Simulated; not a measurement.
# Nb2S4, PBE with spin-orbit coupling: a self-consistent calculation at fixed positions

Program: an electronic-structure code (development build), plane waves with its own PAW datasets. The cell is a known structure type with other elements put in, at an estimated volume. It was generated, and needn't be a real material.

## Input

Lengths are in Å, energies in eV and positions fractional. Keys for the starting density, mixing and convergence are left out.

```yaml
crystal:
  lattice:
    - [3.29966, 0.0, 0.0]
    - [-1.64983, 2.85759, 0.0]
    - [0.0, 0.0, 12.021423]
  atoms:
    - { symbol: Nb, position: [0.0, 0.0, 0.25], spin: 1, spin_axis: [0.0, 0.0, 1.0] }
    - { symbol: Nb, position: [0.0, 0.0, 0.75], spin: -1, spin_axis: [0.0, 0.0, 1.0] }
    - { symbol: S, position: [0.3333, 0.6667, 0.384] }
    - { symbol: S, position: [0.6666, 0.3333, 0.884] }
    - { symbol: S, position: [0.3333, 0.6667, 0.116] }
    - { symbol: S, position: [0.6667, 0.3334, 0.616] }
kpoints:
  mp_grid: { grid: [6, 6, 2], shift: [0.0, 0.0, 0.5] }
magnetization:
  noncollinear: true
  spin_orbit: true
scf:
  occupations: { method: fermi_dirac }
hamiltonian:
  pseudopotentials: { kind: paw_fr }
  xc: pbe
basis:
  ecutwfc: 420
```

## Result

- Free energy: -12721.1448 eV per cell, -2120.1908 eV per atom (its zero depends on the PAW datasets)
- Energy extrapolated to zero smearing: -12721.0733 eV per cell
- Valence electrons: 50
- k-points at the start of the run: 42
- Spin: spinor wavefunctions, with every site's spin moment under 0.01 μB

Electrons near each atom are the smooth valence density's integral over a sphere (radii in Å: Nb 1.40, S 1.32). The spheres may overlap, only waves up to 11 Å⁻¹ are summed, and the values aren't ionic charges.

| Atom | Electrons |
|---|---|
| Nb 1 | 11.45 |
| Nb 2 | 11.45 |
| S 3 | 5.40 |
| S 4 | 5.40 |
| S 5 | 5.40 |
| S 6 | 5.40 |

Long-wave Fourier components of the smooth valence density, as its integral over the cell times exp(-iG·r), in electrons:

| h k l | d, Å | Re | Im |
|---|---|---|---|
| 0 0 2 | 6.011 | -19.3 | 0.00 |
| 0 0 4 | 3.005 | 3.23 | 0.00 |
| 0 1 0 | 2.858 | 7.97 | 0.00 |
| 1 0 0 | 2.858 | 7.97 | 0.00 |
| 1 -1 0 | 2.858 | 7.97 | 0.00 |
| 1 0 1 | 2.780 | -5.30 | 0.00 |
| 1 0 -1 | 2.780 | 5.30 | 0.00 |
| 0 1 1 | 2.780 | 5.30 | 0.00 |
| 0 1 -1 | 2.780 | -5.30 | 0.00 |
| 1 -1 1 | 2.780 | 5.30 | 0.00 |
| 1 -1 -1 | 2.780 | -5.30 | 0.00 |
| 0 1 2 | 2.581 | -11.5 | 0.00 |
| 0 1 -2 | 2.581 | -11.6 | 0.00 |
| 1 0 2 | 2.581 | -11.5 | 0.00 |

This state isn't known to be the ground state.
